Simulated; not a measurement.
# Zn2TlCo2, PBE: a self-consistent calculation at fixed positions

Program: an electronic-structure code (development build), plane waves with its own PAW datasets. The cell is a known structure type with other elements put in, then strained and with its atoms displaced. It was generated, and needn't be a real material.

## Input

Lengths are in Å, energies in eV and positions fractional. Keys for the starting density, mixing and convergence are left out.

```yaml
crystal:
  lattice:
    - [-0.074439, 3.595946, -0.014397]
    - [3.643222, -0.074439, 0.048302]
    - [1.700751, 1.785684, -6.243212]
  atoms:
    - { symbol: Zn, position: [0.341463, 0.39665, 0.322961] }
    - { symbol: Zn, position: [0.683694, 0.62941, 0.733263] }
    - { symbol: Tl, position: [0.009674, 0.005681, 0.977056] }
    - { symbol: Co, position: [0.680447, 0.298295, 0.520778] }
    - { symbol: Co, position: [0.221726, 0.788882, 0.50001] }
kpoints:
  mp_grid: { grid: [5, 5, 3], shift: [0.0, 0.5, 0.5] }
magnetization:
  spin_polarized: false
scf:
  occupations: { method: fermi_dirac }
  lower_state_search: "off"
hamiltonian:
  pseudopotentials: { kind: paw }
  xc: pbe
basis:
  ecutwfc: 420
```

## Result

- Free energy: -28329.7528 eV per cell, -5665.9506 eV per atom (its zero depends on the PAW datasets)
- Energy extrapolated to zero smearing: -28329.6304 eV per cell
- Valence electrons: 71
- k-points at the start of the run: 38
- Spin: not polarised

Electrons near each atom are the smooth valence density's integral over a sphere (radii in Å: Zn 1.40, Tl 1.40, Co 1.39). The spheres may overlap, only waves up to 11 Å⁻¹ are summed, and the values aren't ionic charges.

| Atom | Electrons |
|---|---|
| Zn 1 | 12.20 |
| Zn 2 | 11.94 |
| Tl 3 | 11.25 |
| Co 4 | 17.27 |
| Co 5 | 17.26 |

Long-wave Fourier components of the smooth valence density, as its integral over the cell times exp(-iG·r), in electrons:

| h k l | d, Å | Re | Im |
|---|---|---|---|
| 0 0 1 | 6.258 | -26.5 | 4.68 |
| 0 1 0 | 3.520 | -6.27 | 1.05 |
| 0 1 1 | 3.471 | 2.78 | 1.98 |
| 1 0 1 | 3.461 | -2.86 | 4.34 |
| 1 0 0 | 3.447 | -3.96 | -0.83 |
| 0 0 2 | 3.129 | 18.6 | 3.77 |
| 0 1 -1 | 2.779 | 19.0 | 0.38 |
| 1 0 2 | 2.733 | 18.7 | -4.49 |
| 1 0 -1 | 2.713 | 25.7 | 1.94 |
| 0 1 2 | 2.708 | 16.6 | -3.57 |
| 1 -1 0 | 2.611 | 1.17 | -12.8 |
| 1 1 1 | 2.506 | -3.01 | -4.01 |
| 1 -1 1 | 2.431 | 25.4 | 11.4 |
| 1 -1 -1 | 2.389 | 13.7 | 10.5 |

This state isn't known to be the ground state.
